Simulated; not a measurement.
# InAg2La, PBE: a self-consistent calculation at fixed positions

Program: an electronic-structure code (development build), plane waves with its own PAW datasets. The cell is a known structure type with other elements put in, at an estimated volume. It was generated, and needn't be a real material.

## Input

Lengths are in Å, energies in eV and positions fractional. Keys for the starting density, mixing and convergence are left out.

```yaml
crystal:
  lattice:
    - [0.0, 3.560903, 3.560903]
    - [3.560903, 0.0, 3.560903]
    - [3.560903, 3.560903, 0.0]
  atoms:
    - { symbol: In, position: [0.0, 0.0, 0.0] }
    - { symbol: Ag, position: [0.25, 0.25, 0.25] }
    - { symbol: Ag, position: [0.75, 0.75, 0.75] }
    - { symbol: La, position: [0.5, 0.5, 0.5] }
kpoints:
  mp_grid: { grid: [5, 5, 5], shift: [0.0, 0.0, 0.0] }
magnetization:
  spin_polarized: false
scf:
  occupations: { method: fermi_dirac, width: 0.0881 }
  lower_state_search: "off"
hamiltonian:
  pseudopotentials: { kind: paw }
  xc: pbe
basis:
  ecutwfc: 420
```

## Result

- Free energy: -27030.4893 eV per cell, -6757.6223 eV per atom (its zero depends on the PAW datasets)
- Energy extrapolated to zero smearing: -27030.4665 eV per cell
- Valence electrons: 62
- k-points at the start of the run: 10
- Spin: not polarised

Electrons near each atom are the smooth valence density's integral over a sphere (radii in Å: In 1.40, Ag 1.40, La 1.40). The spheres may overlap, only waves up to 11 Å⁻¹ are summed, and the values aren't ionic charges.

| Atom | Electrons |
|---|---|
| In 1 | 11.45 |
| Ag 2 | 18.12 |
| Ag 3 | 18.12 |
| La 4 | 8.27 |

Long-wave Fourier components of the smooth valence density, as its integral over the cell times exp(-iG·r), in electrons:

| h k l | d, Å | Re | Im |
|---|---|---|---|
| 0 0 1 | 4.112 | 3.37 | 0.00 |
| 0 1 0 | 4.112 | 3.37 | 0.00 |
| 1 0 0 | 4.112 | 3.37 | 0.00 |
| 1 1 1 | 4.112 | 3.37 | 0.00 |
| 0 1 1 | 3.561 | -14.4 | 0.00 |
| 1 0 1 | 3.561 | -14.4 | 0.00 |
| 1 1 0 | 3.561 | -14.4 | 0.00 |
| 1 2 1 | 2.518 | 30.8 | 0.00 |
| 2 1 1 | 2.518 | 30.8 | 0.00 |
| 0 1 -1 | 2.518 | 30.8 | 0.00 |
| 1 0 -1 | 2.518 | 30.8 | 0.00 |
| 1 1 2 | 2.518 | 30.8 | 0.00 |
| 1 -1 0 | 2.518 | 30.8 | 0.00 |
| 0 1 2 | 2.147 | 3.38 | 0.00 |

This state isn't known to be the ground state.
